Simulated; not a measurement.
# BrH, a composed functional: a self-consistent calculation at fixed positions

Program: an electronic-structure code (development build), plane waves with its own PAW datasets. The cell is a known structure type with other elements put in, then strained and with its atoms displaced. It was generated, and needn't be a real material.

## Input

Lengths are in Å, energies in eV and positions fractional. Keys for the starting density, mixing and convergence are left out.

```yaml
crystal:
  lattice:
    - [-0.020385, 2.438492, 2.384399]
    - [2.50495, -0.033466, 2.39748]
    - [2.498566, 2.44519, -0.027082]
  atoms:
    - { symbol: Br, position: [0.043917, 0.971679, 0.927638] }
    - { symbol: H, position: [0.531366, 0.507183, 0.484235] }
kpoints:
  mp_grid: { grid: [6, 6, 6], shift: [0.5, 0.0, 0.5] }
magnetization:
  spin_polarized: false
scf:
  occupations: { method: fermi_dirac }
  lower_state_search: "off"
hamiltonian:
  pseudopotentials: { kind: paw }
  xc: { exchange: { b88: 0.84, slater: 0.16 }, correlation: lyp }
basis:
  ecutwfc: 420
```

## Result

- Free energy: -2786.1930 eV per cell, -1393.0965 eV per atom (its zero depends on the PAW datasets)
- Energy extrapolated to zero smearing: -2786.1816 eV per cell
- Valence electrons: 8
- k-points at the start of the run: 108
- Spin: not polarised

Electrons near each atom are the smooth valence density's integral over a sphere (radii in Å: Br 1.40, H 0.66). The spheres may overlap, only waves up to 11 Å⁻¹ are summed, and the values aren't ionic charges.

| Atom | Electrons |
|---|---|
| Br 1 | 5.93 |
| H 2 | 0.40 |

Long-wave Fourier components of the smooth valence density, as its integral over the cell times exp(-iG·r), in electrons:

| h k l | d, Å | Re | Im |
|---|---|---|---|
| 0 1 0 | 2.858 | 2.05 | 0.49 |
| 0 0 1 | 2.849 | 1.80 | 1.10 |
| 1 0 0 | 2.837 | 1.97 | -0.60 |
| 1 1 1 | 2.806 | 1.84 | 0.96 |
| 0 1 1 | 2.512 | 1.95 | 1.12 |
| 1 0 1 | 2.458 | 2.13 | 0.26 |
| 1 1 0 | 2.404 | 2.03 | -0.26 |
| 1 -1 0 | 1.766 | 0.48 | -0.16 |
| 1 1 2 | 1.747 | 0.39 | 0.15 |
| 1 0 -1 | 1.742 | 0.39 | -0.22 |
| 0 1 -1 | 1.733 | 0.43 | -0.09 |
| 1 2 1 | 1.732 | 0.41 | 0.06 |
| 2 1 1 | 1.705 | 0.37 | -0.07 |
| 1 -1 -1 | 1.510 | -0.17 | 0.11 |

This state isn't known to be the ground state.
